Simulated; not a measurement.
# F6CdTi, PBE +U with spin-orbit coupling: a self-consistent calculation at fixed positions

Program: an electronic-structure code (development build), plane waves with its own PAW datasets. The cell is strained, with displaced atoms. It was generated, and needn't be a real material.

## Input

Lengths are in Å, energies in eV and positions fractional. Keys for the starting density, mixing and convergence are left out.

```yaml
crystal:
  lattice:
    - [5.228354, -0.02836, 0.000105]
    - [-2.622272, 1.42578, 4.508077]
    - [2.638737, -4.484287, 0.077027]
  atoms:
    - { symbol: F, position: [0.389574, 0.207953, 0.03952] }
    - { symbol: F, position: [0.036274, 0.207495, 0.779798] }
    - { symbol: F, position: [0.77804, 0.215737, 0.387888] }
    - { symbol: F, position: [0.619285, 0.789597, 0.961368] }
    - { symbol: F, position: [0.952398, 0.784029, 0.225596] }
    - { symbol: F, position: [0.207235, 0.782168, 0.614538] }
    - { symbol: Cd, position: [0.994949, 0.994646, 0.99695] }
    - { symbol: Ti, position: [0.496069, 0.505606, 0.501217], spin: 1, spin_axis: [0.99999, -0.00542, 2.0e-05] }
kpoints:
  mp_grid: { grid: [4, 4, 4], shift: [0.0, 0.0, 0.0] }
magnetization:
  noncollinear: true
  spin_orbit: true
scf:
  occupations: { method: cold, width: 0.1175 }
hamiltonian:
  pseudopotentials: { kind: paw_fr }
  xc: pbe
  hubbard:
    sites: [{ species: Ti, l: d, u_eff: 3.03 }]
    projectors: all-electron-ortho-atomic
basis:
  ecutwfc: 420
```

## Result

- Free energy: -15600.6189 eV per cell, -1950.0774 eV per atom (its zero depends on the PAW datasets)
- Energy extrapolated to zero smearing: -15600.6190 eV per cell
- Valence electrons: 74
- k-points at the start of the run: 64
- Spin: spinor wavefunctions
- Total spin moment of the cell: about (0.0, -0.1, 0.0) μB

Electrons near each atom are the smooth valence density's integral over a sphere (radii in Å: F 0.96, Cd 1.40, Ti 1.40). The spheres may overlap, only waves up to 11 Å⁻¹ are summed, and the values aren't ionic charges. The spin moments are the program's own, under a smooth weight round each atom that overlaps its neighbours', so an atom can show some of a neighbour's spin and they needn't add up to the total.

| Atom | Electrons | Spin moment (x, y, z), μB |
|---|---|---|
| F 1 | 6.72 | -0.03, 0.00, 0.15 |
| F 2 | 6.78 | -0.02, 0.01, 0.10 |
| F 3 | 6.73 | -0.02, 0.00, 0.12 |
| F 4 | 6.79 | -0.03, 0.00, 0.17 |
| F 5 | 6.76 | -0.02, 0.01, 0.09 |
| F 6 | 6.76 | -0.02, 0.00, 0.12 |
| Cd 7 | 20.86 | -0.07, 0.01, 0.43 |
| Ti 8 | 10.10 | 0.14, -0.10, -0.90 |

Eigenvalues of the Hubbard occupation matrices (spin and orbital together):

- Ti 8 3d: 0.03 0.05 0.05 0.06 0.09 0.12 0.13 0.15 0.28 0.98

Long-wave Fourier components of the smooth valence density, as the integral over the cell of the density times exp(-iG·r), in electrons:

| h k l | d, Å | Re | Im |
|---|---|---|---|
| 0 1 0 | 4.532 | 16.2 | 0.95 |
| 0 0 1 | 4.289 | 12.0 | 0.36 |
| 1 -1 1 | 4.279 | 12.3 | 0.18 |
| 1 0 0 | 4.242 | 12.7 | 1.11 |
| 1 0 1 | 3.803 | 23.3 | 1.55 |
| 1 -1 0 | 3.778 | 23.4 | -0.13 |
| 0 1 -1 | 3.676 | 23.4 | -0.35 |
| 0 1 1 | 2.751 | 21.4 | 0.49 |
| 1 -2 1 | 2.697 | 20.2 | 0.15 |
| 1 1 0 | 2.688 | 20.4 | 1.42 |
| 2 -1 1 | 2.614 | 3.76 | 1.40 |
| 1 -1 2 | 2.600 | 5.13 | 0.79 |
| 1 0 -1 | 2.576 | 3.67 | 0.01 |
| 1 1 1 | 2.350 | 0.95 | 1.27 |

This state isn't known to be the ground state.
